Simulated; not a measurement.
# FeBe15S16, PBE: a self-consistent calculation at fixed positions

Program: an electronic-structure code (development build), plane waves with its own PAW datasets. The cell is a crystal's, with a point defect. It was generated, and needn't be a real material.

## Input

Lengths are in Å, energies in eV and positions fractional. Keys for the starting density, mixing and convergence are left out.

```yaml
crystal:
  lattice:
    - [-4.84237468, 4.84237468, 4.84237468]
    - [4.84237468, -4.84237468, 4.84237468]
    - [4.84237468, 4.84237468, -4.84237468]
  atoms:
    - { symbol: Fe, position: [0.0, 0.0, 0.0], spin: 4.0 }
    - { symbol: Be, position: [0.0, 0.25, 0.75] }
    - { symbol: Be, position: [0.0, 0.5, 0.5] }
    - { symbol: Be, position: [0.0, 0.75, 0.25] }
    - { symbol: Be, position: [0.25, 0.0, 0.75] }
    - { symbol: Be, position: [0.25, 0.25, 0.5] }
    - { symbol: Be, position: [0.25, 0.5, 0.25] }
    - { symbol: Be, position: [0.25, 0.75, 0.0] }
    - { symbol: Be, position: [0.5, 0.0, 0.5] }
    - { symbol: Be, position: [0.5, 0.25, 0.25] }
    - { symbol: Be, position: [0.5, 0.5, 0.0] }
    - { symbol: Be, position: [0.5, 0.75, 0.75] }
    - { symbol: Be, position: [0.75, 0.0, 0.25] }
    - { symbol: Be, position: [0.75, 0.25, 0.0] }
    - { symbol: Be, position: [0.75, 0.5, 0.75] }
    - { symbol: Be, position: [0.75, 0.75, 0.5] }
    - { symbol: S, position: [0.25682413, 0.25682413, 0.25682413] }
    - { symbol: S, position: [0.25, 0.5, 0.0] }
    - { symbol: S, position: [0.25, 0.75, 0.75] }
    - { symbol: S, position: [0.25, 0.0, 0.5] }
    - { symbol: S, position: [0.5, 0.25, 0.0] }
    - { symbol: S, position: [0.5, 0.5, 0.75] }
    - { symbol: S, position: [0.5, 0.75, 0.5] }
    - { symbol: S, position: [0.5, 0.0, 0.25] }
    - { symbol: S, position: [0.75, 0.25, 0.75] }
    - { symbol: S, position: [0.75, 0.5, 0.5] }
    - { symbol: S, position: [0.75, 0.75, 0.25] }
    - { symbol: S, position: [0.74317587, 0.0, 0.0] }
    - { symbol: S, position: [0.0, 0.25, 0.5] }
    - { symbol: S, position: [0.0, 0.5, 0.25] }
    - { symbol: S, position: [0.0, 0.74317587, 0.0] }
    - { symbol: S, position: [0.0, 0.0, 0.74317587] }
kpoints:
  mp_grid: { grid: [3, 3, 3], shift: [0.0, 0.0, 0.0] }
magnetization:
  spin_polarized: true
scf:
  occupations: { method: fermi_dirac, width: 0.0712 }
hamiltonian:
  pseudopotentials: { kind: paw }
  xc: pbe
basis:
  ecutwfc: 420
total_charge: 2
```

## Result

- Free energy: -20348.8580 eV per cell, -635.9018 eV per atom (its zero depends on the PAW datasets)
- Energy extrapolated to zero smearing: -20348.8136 eV per cell
- Valence electrons: 140
- k-points at the start of the run: 4
- Spin: collinear
- Total spin moment of the cell: about 4.2 μB

Electrons near each atom are the smooth valence density's integral over a sphere (radii in Å: Fe 1.40, Be 1.31, S 1.32). The spheres may overlap, only waves up to 11 Å⁻¹ are summed, and the values aren't ionic charges. The spin moments are the program's own, from other spheres that don't overlap.

| Atom | Electrons | Spin moment, μB |
|---|---|---|
| Fe 1 | 16.06 | 3.02 |
| Be 2 | 2.41 | 0.01 |
| Be 3 | 2.39 | 0.00 |
| Be 4 | 2.41 | 0.01 |
| Be 5 | 2.41 | 0.01 |
| Be 6 | 2.41 | 0.01 |
| Be 7 | 2.41 | 0.01 |
| Be 8 | 2.41 | 0.01 |
| Be 9 | 2.39 | 0.00 |
| Be 10 | 2.41 | 0.01 |
| Be 11 | 2.39 | 0.00 |
| Be 12 | 2.41 | 0.01 |
| Be 13 | 2.41 | 0.01 |
| Be 14 | 2.41 | 0.01 |
| Be 15 | 2.41 | 0.01 |
| Be 16 | 2.41 | 0.01 |
| S 17 | 5.61 | 0.08 |
| S 18 | 5.54 | 0.00 |
| S 19 | 5.54 | 0.00 |
| S 20 | 5.54 | 0.00 |
| S 21 | 5.54 | 0.00 |
| S 22 | 5.54 | 0.00 |
| S 23 | 5.54 | 0.00 |
| S 24 | 5.54 | 0.00 |
| S 25 | 5.54 | 0.00 |
| S 26 | 5.54 | 0.00 |
| S 27 | 5.54 | 0.00 |
| S 28 | 5.61 | 0.08 |
| S 29 | 5.54 | 0.00 |
| S 30 | 5.54 | 0.00 |
| S 31 | 5.61 | 0.08 |
| S 32 | 5.61 | 0.08 |

Long-wave Fourier components of the smooth valence density, as its integral over the cell times exp(-iG·r), in electrons:

| h k l | d, Å | Re | Im |
|---|---|---|---|
| 0 0 1 | 6.848 | 12.6 | 0.00 |
| 0 1 0 | 6.848 | 12.6 | 0.00 |
| 0 1 -1 | 6.848 | 12.6 | 0.00 |
| 1 0 0 | 6.848 | 12.6 | 0.00 |
| 1 0 -1 | 6.848 | 12.6 | 0.00 |
| 1 -1 0 | 6.848 | 12.6 | 0.00 |
| 1 1 -1 | 4.842 | 11.8 | 0.00 |
| 1 -1 1 | 4.842 | 11.8 | 0.00 |
| 1 -1 -1 | 4.842 | 11.8 | 0.00 |
| 0 1 1 | 3.954 | 11.6 | 0.18 |
| 0 1 -2 | 3.954 | 11.6 | 0.18 |
| 1 0 1 | 3.954 | 11.6 | 0.18 |
| 1 0 -2 | 3.954 | 11.6 | 0.18 |
| 1 -2 0 | 3.954 | 11.6 | 0.18 |

This state isn't known to be the ground state.
